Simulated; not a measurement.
# Ta2O5, r2SCAN: a self-consistent calculation at fixed positions

Program: an electronic-structure code (development build), plane waves with its own PAW datasets. The cell is strained, with displaced atoms. It was generated, and needn't be a real material.

## Input

Lengths are in Å, energies in eV and positions fractional. Keys for the starting density, mixing and convergence are left out.

```yaml
crystal:
  lattice:
    - [2.56976459, 2.32497239, 0.00376107]
    - [2.60550354, -2.36471258, 0.07000896]
    - [1.73224475, 0.06448839, -5.48172854]
  atoms:
    - { symbol: Ta, position: [0.20302595, 0.19195828, 0.71733873] }
    - { symbol: Ta, position: [0.80309348, 0.79478529, 0.26183829] }
    - { symbol: O, position: [0.33908794, 0.98159909, 0.05705354] }
    - { symbol: O, position: [0.96448265, 0.6404996, 0.93530138] }
    - { symbol: O, position: [0.80914003, 0.3829236, 0.67848706] }
    - { symbol: O, position: [0.60561828, 0.20377779, 0.34249724] }
    - { symbol: O, position: [0.23010027, 0.78074165, 0.50697863] }
kpoints:
  mp_grid: { grid: [5, 5, 3], shift: [0.0, 0.0, 0.0] }
magnetization:
  spin_polarized: false
scf:
  occupations: { method: cold, width: 0.0271 }
  lower_state_search: "off"
hamiltonian:
  pseudopotentials: { kind: paw }
  xc: r2scan
basis:
  ecutwfc: 500
```

## Result

- Free energy: -22730.2816 eV per cell, -3247.1831 eV per atom (its zero depends on the PAW datasets)
- Energy extrapolated to zero smearing: -22730.2816 eV per cell
- Valence electrons: 56
- k-points at the start of the run: 38
- Spin: not polarised

Electrons near each atom are the smooth valence density's integral over a sphere (radii in Å: Ta 1.40, O 0.95). The spheres may overlap, only waves up to 11 Å⁻¹ are summed, and the values aren't ionic charges.

| Atom | Electrons |
|---|---|
| Ta 1 | 13.00 |
| Ta 2 | 12.36 |
| O 3 | 5.83 |
| O 4 | 5.84 |
| O 5 | 6.35 |
| O 6 | 6.13 |
| O 7 | 5.93 |

Long-wave Fourier components of the smooth valence density, as its integral over the cell times exp(-iG·r), in electrons:

| h k l | d, Å | Re | Im |
|---|---|---|---|
| 0 0 1 | 5.504 | -3.34 | 0.69 |
| 0 1 0 | 3.445 | 5.21 | 1.42 |
| 1 0 0 | 3.367 | 5.17 | -0.54 |
| 1 0 1 | 3.196 | 11.8 | 6.34 |
| 0 1 1 | 3.189 | 11.2 | -2.60 |
| 0 0 2 | 2.752 | -4.99 | -1.01 |
| 0 1 -1 | 2.710 | -7.90 | 9.44 |
| 1 0 -1 | 2.631 | -5.88 | -7.01 |
| 1 1 1 | 2.551 | 1.61 | -1.07 |
| 1 1 0 | 2.478 | -6.14 | -1.62 |
| 1 0 2 | 2.400 | -6.15 | -9.42 |
| 0 1 2 | 2.368 | -2.50 | 7.23 |
| 1 -1 0 | 2.344 | -4.64 | -11.8 |
| 1 1 2 | 2.180 | -4.91 | -0.66 |

This state isn't known to be the ground state.
